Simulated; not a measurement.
# Sm8, PBE: a self-consistent calculation at fixed positions

Program: an electronic-structure code (development build), plane waves with its own PAW datasets. The cell is strained, with displaced atoms. It was generated, and needn't be a real material.

## Input

Lengths are in Å, energies in eV and positions fractional. Keys for the starting density, mixing and convergence are left out.

```yaml
crystal:
  lattice:
    - [5.488019, 3.170191, 0.010048]
    - [-1.811408, 3.139132, 0.025716]
    - [3.624466, 0.096651, 11.692294]
  atoms:
    - { symbol: Sm, position: [0.975262, 0.983599, 0.989767] }
    - { symbol: Sm, position: [0.476618, 0.512154, 0.028249] }
    - { symbol: Sm, position: [0.228016, 0.597877, 0.502711] }
    - { symbol: Sm, position: [0.77596, 0.25611, 0.48831] }
    - { symbol: Sm, position: [0.051242, 0.622414, 0.244994] }
    - { symbol: Sm, position: [0.567265, 0.116095, 0.237192] }
    - { symbol: Sm, position: [0.472175, 0.90852, 0.730107] }
    - { symbol: Sm, position: [0.924564, 0.342734, 0.754962] }
kpoints:
  mp_grid: { grid: [3, 5, 2], shift: [0.0, 0.5, 0.0] }
magnetization:
  spin_polarized: false
scf:
  occupations: { method: fermi_dirac }
  lower_state_search: "off"
hamiltonian:
  pseudopotentials: { kind: paw }
  xc: pbe
basis:
  ecutwfc: 420
```

## Result

- Free energy: -65919.8253 eV per cell, -8239.9782 eV per atom (its zero depends on the PAW datasets)
- Energy extrapolated to zero smearing: -65916.9075 eV per cell
- Valence electrons: 128
- k-points at the start of the run: 16
- Spin: not polarised

Electrons near each atom are the smooth valence density's integral over a sphere (radii in Å: Sm 1.40). The spheres may overlap, only waves up to 11 Å⁻¹ are summed, and the values aren't ionic charges.

| Atom | Electrons |
|---|---|
| Sm 1 | 13.74 |
| Sm 2 | 13.77 |
| Sm 3 | 13.74 |
| Sm 4 | 13.77 |
| Sm 5 | 13.75 |
| Sm 6 | 13.77 |
| Sm 7 | 13.71 |
| Sm 8 | 13.75 |

Long-wave Fourier components of the smooth valence density, as its integral over the cell times exp(-iG·r), in electrons:

| h k l | d, Å | Re | Im |
|---|---|---|---|
| 0 0 1 | 11.699 | 0.05 | -2.65 |
| 1 0 1 | 6.122 | -4.33 | 2.41 |
| 1 0 0 | 6.112 | 3.26 | 5.17 |
| 0 0 2 | 5.850 | -0.45 | -6.89 |
| 1 0 2 | 4.926 | 1.19 | 6.24 |
| 1 0 -1 | 4.911 | -0.55 | -0.33 |
| 0 0 3 | 3.900 | -2.10 | -4.78 |
| 1 0 3 | 3.770 | -1.28 | 6.64 |
| 1 0 -2 | 3.759 | 6.78 | -13.0 |
| 0 1 0 | 3.589 | -5.48 | -5.08 |
| 0 1 -1 | 3.574 | 5.32 | -0.15 |
| 0 1 1 | 3.304 | 9.73 | 9.03 |
| 0 1 -2 | 3.269 | -12.9 | -1.39 |
| 2 0 1 | 3.169 | 12.1 | 4.04 |

This state isn't known to be the ground state.
